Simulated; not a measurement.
# LaTl, r2SCAN: a self-consistent calculation at fixed positions

Program: an electronic-structure code (development build), plane waves with its own PAW datasets. The cell is a known structure type with other elements put in, then strained and with its atoms displaced. It was generated, and needn't be a real material.

## Input

Lengths are in Å, energies in eV and positions fractional. Keys for the starting density, mixing and convergence are left out.

```yaml
crystal:
  lattice:
    - [-0.001543, 3.261028, 3.256108]
    - [3.268536, -0.008841, 3.263406]
    - [3.269426, 3.269217, -0.009732]
  atoms:
    - { symbol: La, position: [0.937816, 0.004746, 0.011983] }
    - { symbol: Tl, position: [0.515664, 0.497673, 0.435559] }
kpoints:
  mp_grid: { grid: [5, 5, 5], shift: [0.5, 0.5, 0.0] }
magnetization:
  spin_polarized: false
scf:
  occupations: { method: cold, width: 0.1103 }
  lower_state_search: "off"
hamiltonian:
  pseudopotentials: { kind: paw }
  xc: r2scan
basis:
  ecutwfc: 500
```

## Result

- Free energy: -17723.5657 eV per cell, -8861.7829 eV per atom (its zero depends on the PAW datasets)
- Energy extrapolated to zero smearing: -17723.5652 eV per cell
- Valence electrons: 24
- k-points at the start of the run: 63
- Spin: not polarised

Electrons near each atom are the smooth valence density's integral over a sphere (radii in Å: La 1.40, Tl 1.40). The spheres may overlap, only waves up to 11 Å⁻¹ are summed, and the values aren't ionic charges.

| Atom | Electrons |
|---|---|
| La 1 | 8.17 |
| Tl 2 | 11.45 |

Long-wave Fourier components of the smooth valence density, as its integral over the cell times exp(-iG·r), in electrons:

| h k l | d, Å | Re | Im |
|---|---|---|---|
| 0 0 1 | 3.781 | -2.41 | -3.82 |
| 0 1 0 | 3.779 | -3.08 | -0.29 |
| 1 0 0 | 3.768 | -3.47 | 2.95 |
| 1 1 1 | 3.766 | -2.87 | -1.16 |
| 0 1 1 | 3.270 | 11.3 | 2.64 |
| 1 0 1 | 3.269 | 11.4 | 3.65 |
| 1 1 0 | 3.265 | 11.7 | 0.90 |
| 0 1 -1 | 2.316 | 6.83 | -1.73 |
| 1 -1 0 | 2.312 | 6.89 | 0.40 |
| 1 1 2 | 2.312 | 5.86 | 3.68 |
| 1 0 -1 | 2.311 | 6.31 | -1.28 |
| 1 2 1 | 2.309 | 6.80 | 2.18 |
| 2 1 1 | 2.304 | 6.50 | 2.52 |
| 1 0 2 | 1.974 | -1.42 | -2.09 |

This state isn't known to be the ground state.
